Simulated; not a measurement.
# Pt2Sc3Se8Na, r2SCAN: a self-consistent calculation at fixed positions

Program: an electronic-structure code (development build), plane waves with its own PAW datasets. The cell is disordered. It was generated, and needn't be a real material.

## Input

Lengths are in Å, energies in eV and positions fractional. Keys for the starting density, mixing and convergence are left out.

```yaml
crystal:
  lattice:
    - [7.147416, 2.495065, -1.077362]
    - [-6.002688, 5.721735, -0.085516]
    - [0.04946, 1.768746, 6.412987]
  atoms:
    - { symbol: Pt, position: [0.492987, 0.027176, 0.79715] }
    - { symbol: Pt, position: [0.716993, 0.379682, 0.007812] }
    - { symbol: Sc, position: [0.59835, 0.700449, 0.035831] }
    - { symbol: Sc, position: [0.707185, 0.037245, 0.324005] }
    - { symbol: Sc, position: [0.95239, 0.287939, 0.694422] }
    - { symbol: Se, position: [0.555474, 0.647296, 0.582625] }
    - { symbol: Se, position: [0.272291, 0.742774, 0.406546] }
    - { symbol: Se, position: [0.694676, 0.439131, 0.418381] }
    - { symbol: Se, position: [0.353881, 0.296684, 0.80487] }
    - { symbol: Se, position: [0.19695, 0.651617, 0.858532] }
    - { symbol: Se, position: [0.323156, 0.098711, 0.416615] }
    - { symbol: Se, position: [0.958228, 0.798737, 0.511462] }
    - { symbol: Se, position: [0.272512, 0.414969, 0.35106] }
    - { symbol: Na, position: [0.099112, 0.914592, 0.055695] }
kpoints:
  mp_grid: { grid: [3, 3, 3], shift: [0.0, 0.0, 0.5] }
magnetization:
  spin_polarized: false
scf:
  occupations: { method: cold, width: 0.1841 }
  lower_state_search: "off"
hamiltonian:
  pseudopotentials: { kind: paw }
  xc: r2scan
basis:
  ecutwfc: 500
```

## Result

- Free energy: -76807.6978 eV per cell, -5486.2641 eV per atom (its zero depends on the PAW datasets)
- Energy extrapolated to zero smearing: -76807.7038 eV per cell
- Valence electrons: 206
- k-points at the start of the run: 14
- Spin: not polarised

Electrons near each atom are the smooth valence density's integral over a sphere (radii in Å: Pt 1.40, Sc 1.40, Se 1.40, Na 1.40). The spheres may overlap, only waves up to 11 Å⁻¹ are summed, and the values aren't ionic charges.

| Atom | Electrons |
|---|---|
| Pt 1 | 16.63 |
| Pt 2 | 16.65 |
| Sc 3 | 9.12 |
| Sc 4 | 9.13 |
| Sc 5 | 9.11 |
| Se 6 | 14.86 |
| Se 7 | 14.82 |
| Se 8 | 14.79 |
| Se 9 | 14.83 |
| Se 10 | 14.79 |
| Se 11 | 14.79 |
| Se 12 | 14.77 |
| Se 13 | 14.84 |
| Na 14 | 8.23 |

Long-wave Fourier components of the smooth valence density, as its integral over the cell times exp(-iG·r), in electrons:

| h k l | d, Å | Re | Im |
|---|---|---|---|
| 0 1 0 | 7.302 | -17.0 | 4.67 |
| 1 0 0 | 6.824 | -33.5 | -17.4 |
| 1 -1 0 | 6.715 | -6.62 | -23.2 |
| 0 0 1 | 6.553 | -28.8 | 9.24 |
| 0 1 1 | 5.341 | 3.58 | -11.2 |
| 1 -1 -1 | 4.989 | -12.0 | 8.62 |
| 1 0 1 | 4.819 | 5.23 | 2.41 |
| 1 0 -1 | 4.639 | -4.93 | 16.0 |
| 0 1 -1 | 4.516 | -3.68 | -11.6 |
| 1 -1 1 | 4.439 | -19.2 | -8.31 |
| 1 1 0 | 4.142 | 12.0 | 2.53 |
| 1 -2 0 | 4.069 | -1.49 | -7.01 |
| 2 -1 0 | 3.819 | 3.69 | -4.15 |
| 1 -2 -1 | 3.742 | 17.9 | 12.0 |

This state isn't known to be the ground state.
